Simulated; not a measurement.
# YNaSe2, Hartree-Fock: a self-consistent calculation at fixed positions

Program: an electronic-structure code (development build), plane waves with its own PAW datasets. The cell is a known structure type with other elements put in, then strained and with its atoms displaced. It was generated, and needn't be a real material.

## Input

Lengths are in Å, energies in eV and positions fractional. Keys for the starting density, mixing and convergence are left out.

```yaml
crystal:
  lattice:
    - [4.149019, 0.117574, 0.035313]
    - [-1.972687, 3.488285, 0.033247]
    - [-1.981521, 1.221856, 6.77869]
  atoms:
    - { symbol: "Y", position: [0.503752, 0.525093, 0.459282] }
    - { symbol: Na, position: [0.975378, 0.060279, 0.976532] }
    - { symbol: Se, position: [0.281847, 0.714104, 0.757544] }
    - { symbol: Se, position: [0.795098, 0.203086, 0.309143] }
kpoints:
  mp_grid: { grid: [3, 3, 2], shift: [0, 0, 0] }
magnetization:
  spin_polarized: false
scf:
  occupations: { method: cold, width: 0.1695 }
hamiltonian:
  pseudopotentials: { kind: paw }
  xc: hf
basis:
  ecutwfc: 420
```

## Result

The hybrid ran on the mesh above. Its free energy and density were then corrected to a 5×5×3 mesh, by adding the change that a PBE run showed between the two meshes.

- Free energy: -16148.2849 eV per cell, -4037.0712 eV per atom (its zero depends on the PAW datasets)
- Valence electrons: 52
- k-points at the start of the run: 10
- Spin: not polarised

Electrons near each atom are the smooth valence density's integral over a sphere (radii in Å: Y 1.40, Na 1.40, Se 1.40). The spheres may overlap, only waves up to 11 Å⁻¹ are summed, and the values aren't ionic charges.

| Atom | Electrons |
|---|---|
| Y 1 | 8.80 |
| Na 2 | 8.32 |
| Se 3 | 15.17 |
| Se 4 | 15.48 |

Long-wave Fourier components of the smooth valence density, as the integral over the cell of the density times exp(-iG·r), in electrons:

| h k l | d, Å | Re | Im |
|---|---|---|---|
| 0 0 1 | 6.777 | -5.21 | 0.14 |
| 1 0 0 | 3.628 | 1.84 | 1.04 |
| 0 1 0 | 3.473 | 1.49 | -1.49 |
| 1 -1 -1 | 3.441 | 2.59 | 2.71 |
| 1 0 -1 | 3.419 | -11.0 | -0.81 |
| 0 0 2 | 3.388 | -8.71 | 14.1 |
| 0 1 1 | 3.374 | -10.9 | -2.24 |
| 1 -1 0 | 3.302 | -8.81 | 15.5 |
| 1 0 1 | 3.016 | 30.9 | -6.23 |
| 1 -1 -2 | 2.878 | 31.5 | -1.97 |
| 0 1 -1 | 2.868 | 28.7 | 4.21 |
| 0 1 2 | 2.709 | 7.87 | -3.00 |
| 1 0 -2 | 2.686 | 8.04 | 2.37 |
| 1 -1 1 | 2.648 | 4.44 | -0.81 |

This state isn't known to be the ground state.
